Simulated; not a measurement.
# Te4Na4Sr4, a composed functional: a self-consistent calculation at fixed positions

Program: an electronic-structure code (development build), plane waves with its own PAW datasets. The cell is a known structure type with other elements put in, then strained and with its atoms displaced. It was generated, and needn't be a real material.

## Input

Lengths are in Å, energies in eV and positions fractional. Keys for the starting density, mixing and convergence are left out.

```yaml
crystal:
  lattice:
    - [8.583905, -0.001802, -0.005138]
    - [-0.001077, 5.127308, 0.001188]
    - [-0.00558, 0.00216, 9.321329]
  atoms:
    - { symbol: Te, position: [0.229262, 0.30229, 0.88207] }
    - { symbol: Te, position: [0.22299, 0.747051, 0.382279] }
    - { symbol: Te, position: [0.753773, 0.256009, 0.650006] }
    - { symbol: Te, position: [0.763168, 0.74293, 0.090042] }
    - { symbol: Na, position: [0.003211, 0.3159, 0.242506] }
    - { symbol: Na, position: [0.518599, 0.816341, 0.688387] }
    - { symbol: Na, position: [0.514899, 0.25862, 0.298384] }
    - { symbol: Na, position: [0.97608, 0.766415, 0.775974] }
    - { symbol: Sr, position: [0.174056, 0.264098, 0.556847] }
    - { symbol: Sr, position: [0.354359, 0.781837, 0.06567] }
    - { symbol: Sr, position: [0.615944, 0.2047, 0.936738] }
    - { symbol: Sr, position: [0.790655, 0.772029, 0.424061] }
kpoints:
  mp_grid: { grid: [2, 4, 2], shift: [0.5, 0.0, 0.0] }
magnetization:
  spin_polarized: false
scf:
  occupations: { method: gaussian, width: 0.0141 }
  lower_state_search: "off"
hamiltonian:
  pseudopotentials: { kind: paw }
  xc: { exchange: r2scan, correlation: pbesol }
basis:
  ecutwfc: 500
```

## Result

- Free energy: -48237.0474 eV per cell, -4019.7540 eV per atom (its zero depends on the PAW datasets)
- Energy extrapolated to zero smearing: -48237.0469 eV per cell
- Valence electrons: 140
- k-points at the start of the run: 8
- Spin: not polarised

Electrons near each atom are the smooth valence density's integral over a sphere (radii in Å: Te 1.40, Na 1.40, Sr 1.40). The spheres may overlap, only waves up to 11 Å⁻¹ are summed, and the values aren't ionic charges.

| Atom | Electrons |
|---|---|
| Te 1 | 14.21 |
| Te 2 | 14.23 |
| Te 3 | 14.23 |
| Te 4 | 14.22 |
| Na 5 | 8.24 |
| Na 6 | 8.28 |
| Na 7 | 8.29 |
| Na 8 | 8.18 |
| Sr 9 | 8.09 |
| Sr 10 | 8.06 |
| Sr 11 | 8.14 |
| Sr 12 | 8.05 |

Long-wave Fourier components of the smooth valence density, as its integral over the cell times exp(-iG·r), in electrons:

| h k l | d, Å | Re | Im |
|---|---|---|---|
| 0 0 1 | 9.321 | 0.06 | 2.63 |
| 1 0 0 | 8.584 | 0.33 | 2.81 |
| 1 0 -1 | 6.318 | -3.87 | 2.71 |
| 1 0 1 | 6.311 | -11.6 | 1.36 |
| 0 1 0 | 5.127 | -1.36 | 0.56 |
| 0 0 2 | 4.661 | -4.48 | 3.57 |
| 0 1 1 | 4.493 | 14.1 | 4.86 |
| 0 1 -1 | 4.492 | -16.8 | -3.00 |
| 1 -1 0 | 4.403 | -4.25 | 3.43 |
| 1 1 0 | 4.401 | -11.3 | 7.14 |
| 2 0 0 | 4.292 | -28.2 | -7.98 |
| 1 0 -2 | 4.098 | -35.1 | -7.95 |
| 1 0 2 | 4.094 | 25.2 | 0.00 |
| 1 -1 -1 | 3.982 | 18.5 | -1.65 |

This state isn't known to be the ground state.
